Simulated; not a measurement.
# Ca2H2Br2, PBE: a self-consistent calculation at fixed positions

Program: an electronic-structure code (development build), plane waves with its own PAW datasets. The cell matches entry 9009166 of the Crystallography Open Database, at 1.040 times its volume per atom.

## Input

Lengths are in Å, energies in eV and positions fractional. Keys for the starting density, mixing and convergence are left out.

```yaml
crystal:
  lattice:
    - [3.908871, 0.0, 0.0]
    - [0.0, 3.908871, 0.0]
    - [0.0, 0.0, 8.015314]
  atoms:
    - { symbol: Ca, position: [0.0, 0.5, 0.14] }
    - { symbol: Ca, position: [0.5, 0.0, 0.86] }
    - { symbol: H, position: [0.0, 0.0, 0.0] }
    - { symbol: H, position: [0.5, 0.5, 0.0] }
    - { symbol: Br, position: [0.0, 0.5, 0.67] }
    - { symbol: Br, position: [0.5, 0.0, 0.33] }
kpoints:
  mp_grid: { grid: [5, 5, 3], shift: [0.5, 0.5, 0.5] }
magnetization:
  spin_polarized: false
scf:
  occupations: { method: fermi_dirac }
  lower_state_search: "off"
hamiltonian:
  pseudopotentials: { kind: paw }
  xc: pbe
basis:
  ecutwfc: 420
```

## Result

- Free energy: -9239.6634 eV per cell, -1539.9439 eV per atom (its zero depends on the PAW datasets)
- Energy extrapolated to zero smearing: -9239.6634 eV per cell
- Valence electrons: 36
- k-points at the start of the run: 12
- Spin: not polarised

Electrons near each atom are the smooth valence density's integral over a sphere (radii in Å: Ca 1.40, H 0.66, Br 1.40). The spheres may overlap, only waves up to 11 Å⁻¹ are summed, and the values aren't ionic charges.

| Atom | Electrons |
|---|---|
| Ca 1 | 8.42 |
| Ca 2 | 8.42 |
| H 3 | 0.69 |
| H 4 | 0.69 |
| Br 5 | 6.07 |
| Br 6 | 6.07 |

Long-wave Fourier components of the smooth valence density, as its integral over the cell times exp(-iG·r), in electrons:

| h k l | d, Å | Re | Im |
|---|---|---|---|
| 0 0 1 | 8.015 | 7.32 | 0.00 |
| 0 0 2 | 4.008 | -5.31 | 0.00 |
| 0 1 1 | 3.513 | 0.00 | 3.12 |
| 0 1 -1 | 3.513 | 0.00 | -3.12 |
| 1 0 1 | 3.513 | 0.00 | -3.12 |
| 1 0 -1 | 3.513 | 0.00 | 3.12 |
| 0 1 2 | 2.798 | 0.00 | 14.6 |
| 0 1 -2 | 2.798 | 0.00 | -14.6 |
| 1 0 2 | 2.798 | 0.00 | -14.6 |
| 1 0 -2 | 2.798 | 0.00 | 14.6 |
| 1 1 0 | 2.764 | -13.7 | 0.00 |
| 1 -1 0 | 2.764 | -13.7 | 0.00 |
| 0 0 3 | 2.672 | -3.08 | 0.00 |
| 1 1 1 | 2.613 | -2.90 | 0.00 |

This state isn't known to be the ground state.
